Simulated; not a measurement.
# Ca2H2I2, a composed functional: a self-consistent calculation at fixed positions

Program: an electronic-structure code (development build), plane waves with its own PAW datasets. The cell is strained, with displaced atoms. It was generated, and needn't be a real material.

## Input

Lengths are in Å, energies in eV and positions fractional. Keys for the starting density, mixing and convergence are left out.

```yaml
crystal:
  lattice:
    - [3.974599, -0.026767, 0.014316]
    - [-0.026767, 4.055334, -0.000962]
    - [0.031441, -0.002113, 9.218912]
  atoms:
    - { symbol: Ca, position: [0.010451, 0.515933, 0.159319] }
    - { symbol: Ca, position: [0.541959, 0.020816, 0.871586] }
    - { symbol: H, position: [0.985048, 0.970076, 0.002114] }
    - { symbol: H, position: [0.516158, 0.517687, 0.005158] }
    - { symbol: I, position: [0.01531, 0.479816, 0.658778] }
    - { symbol: I, position: [0.466834, 0.991607, 0.319716] }
kpoints:
  mp_grid: { grid: [3, 3, 1], shift: [0, 0, 0] }
magnetization:
  spin_polarized: false
scf:
  occupations: { method: fermi_dirac }
hamiltonian:
  pseudopotentials: { kind: paw }
  xc:
    exchange: pbe
    correlation: pbe
    exx: { coeff: 0.22, omega: 0.189 }
basis:
  ecutwfc: 420
```

## Result

The hybrid ran on the mesh above. Its free energy and density were then corrected to a 5×5×2 mesh, by adding the change that a PBE run showed between the two meshes.

- Free energy: -18707.7169 eV per cell, -3117.9528 eV per atom (its zero depends on the PAW datasets)
- Valence electrons: 56
- k-points at the start of the run: 5
- Spin: not polarised

Electrons near each atom are the smooth valence density's integral over a sphere (radii in Å: Ca 1.40, H 0.66, I 1.40). The spheres may overlap, only waves up to 11 Å⁻¹ are summed, and the values aren't ionic charges.

| Atom | Electrons |
|---|---|
| Ca 1 | 8.35 |
| Ca 2 | 8.33 |
| H 3 | 0.66 |
| H 4 | 0.65 |
| I 5 | 15.13 |
| I 6 | 15.18 |

Long-wave Fourier components of the smooth valence density, as its integral over the cell times exp(-iG·r), in electrons:

| h k l | d, Å | Re | Im |
|---|---|---|---|
| 0 0 1 | 9.219 | -2.23 | -2.13 |
| 0 0 2 | 4.609 | -15.5 | -1.45 |
| 0 1 0 | 4.055 | 0.04 | -0.85 |
| 1 0 0 | 3.974 | 0.45 | -2.27 |
| 0 1 -1 | 3.712 | -0.71 | 11.3 |
| 0 1 1 | 3.711 | 5.35 | -10.1 |
| 1 0 1 | 3.659 | -5.15 | 13.3 |
| 1 0 -1 | 3.640 | 0.55 | -7.75 |
| 0 0 3 | 3.073 | 11.9 | 7.06 |
| 0 1 -2 | 3.045 | 0.08 | -27.6 |
| 0 1 2 | 3.044 | -0.58 | 28.1 |
| 1 0 2 | 3.020 | -0.97 | -25.3 |
| 1 0 -2 | 3.000 | 1.14 | 29.2 |
| 1 -1 0 | 2.857 | -28.0 | 1.09 |

This state isn't known to be the ground state.
